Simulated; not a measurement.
# Hg2Y, r2SCAN with spin-orbit coupling: a self-consistent calculation at fixed positions

Program: an electronic-structure code (development build), plane waves with its own PAW datasets. The cell is a known structure type with other elements put in, at an estimated volume. It was generated, and needn't be a real material.

## Input

Lengths are in Å, energies in eV and positions fractional. Keys for the starting density, mixing and convergence are left out.

```yaml
crystal:
  lattice:
    - [2.422697, 4.196233, 0.0]
    - [-2.422697, 4.196233, 0.0]
    - [0.0, 0.0, 3.481805]
  atoms:
    - { symbol: Hg, position: [0.3333, 0.3334, 0.5] }
    - { symbol: Hg, position: [0.6666, 0.6667, 0.5] }
    - { symbol: "Y", position: [0.0, 0.0, 0.0] }
kpoints:
  mp_grid: { grid: [4, 4, 5], shift: [0.0, 0.0, 0.5] }
magnetization:
  noncollinear: true
  spin_orbit: true
scf:
  occupations: { method: cold, width: 0.0524 }
hamiltonian:
  pseudopotentials: { kind: paw_fr }
  xc: r2scan
basis:
  ecutwfc: 500
```

## Result

- Free energy: -31462.5969 eV per cell, -10487.5323 eV per atom (its zero depends on the PAW datasets)
- Energy extrapolated to zero smearing: -31462.5965 eV per cell
- Valence electrons: 51
- k-points at the start of the run: 21
- Spin: spinor wavefunctions, with every site's spin moment under 0.01 μB

Electrons near each atom are the smooth valence density's integral over a sphere (radii in Å: Hg 1.40, Y 1.40). The spheres may overlap, only waves up to 11 Å⁻¹ are summed, and the values aren't ionic charges.

| Atom | Electrons |
|---|---|
| Hg 1 | 18.75 |
| Hg 2 | 18.75 |
| Y 3 | 8.75 |

Long-wave Fourier components of the smooth valence density, as its integral over the cell times exp(-iG·r), in electrons:

| h k l | d, Å | Re | Im |
|---|---|---|---|
| 0 1 0 | 4.196 | -8.45 | 0.00 |
| 1 0 0 | 4.196 | -8.45 | 0.00 |
| 1 1 0 | 4.196 | -8.44 | 0.00 |
| 0 0 1 | 3.482 | -22.0 | 0.00 |
| 0 1 1 | 2.679 | 15.7 | 0.00 |
| 0 1 -1 | 2.679 | 15.7 | 0.00 |
| 1 0 1 | 2.679 | 15.7 | 0.00 |
| 1 0 -1 | 2.679 | 15.7 | 0.00 |
| 1 1 1 | 2.679 | 15.7 | 0.00 |
| 1 1 -1 | 2.679 | 15.7 | 0.00 |
| 1 -1 0 | 2.423 | 24.0 | 0.01 |
| 1 2 0 | 2.423 | 24.0 | -0.01 |
| 2 1 0 | 2.423 | 24.0 | 0.01 |
| 0 2 0 | 2.098 | -5.15 | 0.01 |

A later search on this cell and these settings reached a state 6.2 meV per atom lower, so the state above isn't the ground state.
